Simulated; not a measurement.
# Cd3Bi6, r2SCAN: a self-consistent calculation at fixed positions

Program: an electronic-structure code (development build), plane waves with its own PAW datasets. The cell is a known structure type with other elements put in, then strained and with its atoms displaced. It was generated, and needn't be a real material.

## Input

Lengths are in Å, energies in eV and positions fractional. Keys for the starting density, mixing and convergence are left out.

```yaml
crystal:
  lattice:
    - [4.233724, 7.256602, -0.004168]
    - [-4.35061, 7.324086, -0.06422]
    - [0.035587, -0.023398, 5.059442]
  atoms:
    - { symbol: Cd, position: [0.410475, 0.58054, 0.014666] }
    - { symbol: Cd, position: [0.578825, 0.9792, 0.970149] }
    - { symbol: Cd, position: [0.967971, 0.453452, 0.049869] }
    - { symbol: Bi, position: [0.998979, 0.01598, 0.974565] }
    - { symbol: Bi, position: [0.206673, 0.997745, 0.540239] }
    - { symbol: Bi, position: [0.967928, 0.785514, 0.503749] }
    - { symbol: Bi, position: [0.74811, 0.243005, 0.473033] }
    - { symbol: Bi, position: [0.670387, 0.650789, 0.46665] }
    - { symbol: Bi, position: [0.315513, 0.338097, 0.47872] }
kpoints:
  mp_grid: { grid: [3, 3, 4], shift: [0.5, 0.5, 0.5] }
magnetization:
  spin_polarized: false
scf:
  occupations: { method: fermi_dirac }
  lower_state_search: "off"
hamiltonian:
  pseudopotentials: { kind: paw }
  xc: r2scan
basis:
  ecutwfc: 500
```

## Result

- Free energy: -99267.7360 eV per cell, -11029.7484 eV per atom (its zero depends on the PAW datasets)
- Energy extrapolated to zero smearing: -99267.6573 eV per cell
- Valence electrons: 150
- k-points at the start of the run: 18
- Spin: not polarised

Electrons near each atom are the smooth valence density's integral over a sphere (radii in Å: Cd 1.40, Bi 1.40). The spheres may overlap, only waves up to 11 Å⁻¹ are summed, and the values aren't ionic charges.

| Atom | Electrons |
|---|---|
| Cd 1 | 18.54 |
| Cd 2 | 18.54 |
| Cd 3 | 18.56 |
| Bi 4 | 12.87 |
| Bi 5 | 12.82 |
| Bi 6 | 12.75 |
| Bi 7 | 12.75 |
| Bi 8 | 12.76 |
| Bi 9 | 12.70 |

Long-wave Fourier components of the smooth valence density, as its integral over the cell times exp(-iG·r), in electrons:

| h k l | d, Å | Re | Im |
|---|---|---|---|
| 0 1 0 | 7.448 | -0.36 | 4.08 |
| 1 0 0 | 7.346 | 4.09 | 5.30 |
| 1 1 0 | 7.289 | 1.97 | -2.13 |
| 0 0 1 | 5.059 | 4.28 | -4.56 |
| 1 -1 0 | 4.291 | 6.74 | 6.88 |
| 1 2 0 | 4.258 | 6.52 | 4.49 |
| 0 1 -1 | 4.218 | -1.73 | -10.4 |
| 2 1 0 | 4.200 | 4.91 | -14.8 |
| 1 0 1 | 4.181 | -2.26 | -2.01 |
| 1 1 -1 | 4.174 | -3.34 | -4.71 |
| 0 1 1 | 4.153 | -6.50 | 19.9 |
| 1 0 -1 | 4.152 | -9.50 | 1.96 |
| 1 1 1 | 4.138 | -6.61 | 0.22 |
| 0 2 0 | 3.724 | 28.9 | 0.55 |

This state isn't known to be the ground state.
